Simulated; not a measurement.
# Zn2Pd2, r2SCAN: a self-consistent calculation at fixed positions

Program: an electronic-structure code (development build), plane waves with its own PAW datasets. The cell is disordered. It was generated, and needn't be a real material.

## Input

Lengths are in Å, energies in eV and positions fractional. Keys for the starting density, mixing and convergence are left out.

```yaml
crystal:
  lattice:
    - [4.513644, -0.298397, 0.998325]
    - [-0.28359, 3.769389, -0.224657]
    - [-0.961003, -0.60648, 3.409145]
  atoms:
    - { symbol: Zn, position: [0.813398, 0.820741, 0.58587] }
    - { symbol: Zn, position: [0.796844, 0.234881, 0.170628] }
    - { symbol: Pd, position: [0.236638, 0.703538, 0.208248] }
    - { symbol: Pd, position: [0.439081, 0.305142, 0.66135] }
kpoints:
  mp_grid: { grid: [4, 5, 5], shift: [0.0, 0.0, 0.0] }
magnetization:
  spin_polarized: false
scf:
  occupations: { method: tetrahedron }
  lower_state_search: "off"
hamiltonian:
  pseudopotentials: { kind: paw }
  xc: r2scan
basis:
  ecutwfc: 500
```

## Result

- Free energy: -20622.7772 eV per cell, -5155.6943 eV per atom (its zero depends on the PAW datasets)
- Valence electrons: 60
- k-points at the start of the run: 51
- Spin: not polarised

Electrons near each atom are the smooth valence density's integral over a sphere (radii in Å: Zn 1.40, Pd 1.40). The spheres may overlap, only waves up to 11 Å⁻¹ are summed, and the values aren't ionic charges.

| Atom | Electrons |
|---|---|
| Zn 1 | 11.57 |
| Zn 2 | 11.62 |
| Pd 3 | 17.44 |
| Pd 4 | 17.52 |

Long-wave Fourier components of the smooth valence density, as its integral over the cell times exp(-iG·r), in electrons:

| h k l | d, Å | Re | Im |
|---|---|---|---|
| 1 0 0 | 4.566 | -5.64 | -1.31 |
| 0 1 0 | 3.658 | -3.51 | -0.65 |
| 0 0 1 | 3.507 | -7.01 | -4.86 |
| 1 -1 0 | 3.112 | -3.19 | -2.86 |
| 1 0 -1 | 2.893 | 8.57 | 6.91 |
| 0 1 -1 | 2.854 | -9.81 | -2.94 |
| 1 0 1 | 2.682 | -0.08 | -13.0 |
| 1 1 0 | 2.652 | 11.9 | 18.6 |
| 1 -1 1 | 2.492 | -5.22 | 30.2 |
| 1 1 -1 | 2.354 | 18.4 | 7.90 |
| 0 1 1 | 2.298 | 4.60 | -1.32 |
| 2 0 0 | 2.283 | -13.1 | 13.5 |
| 1 -1 -1 | 2.192 | -23.1 | -17.0 |
| 2 -1 0 | 2.096 | -8.05 | 12.5 |

This state isn't known to be the ground state.
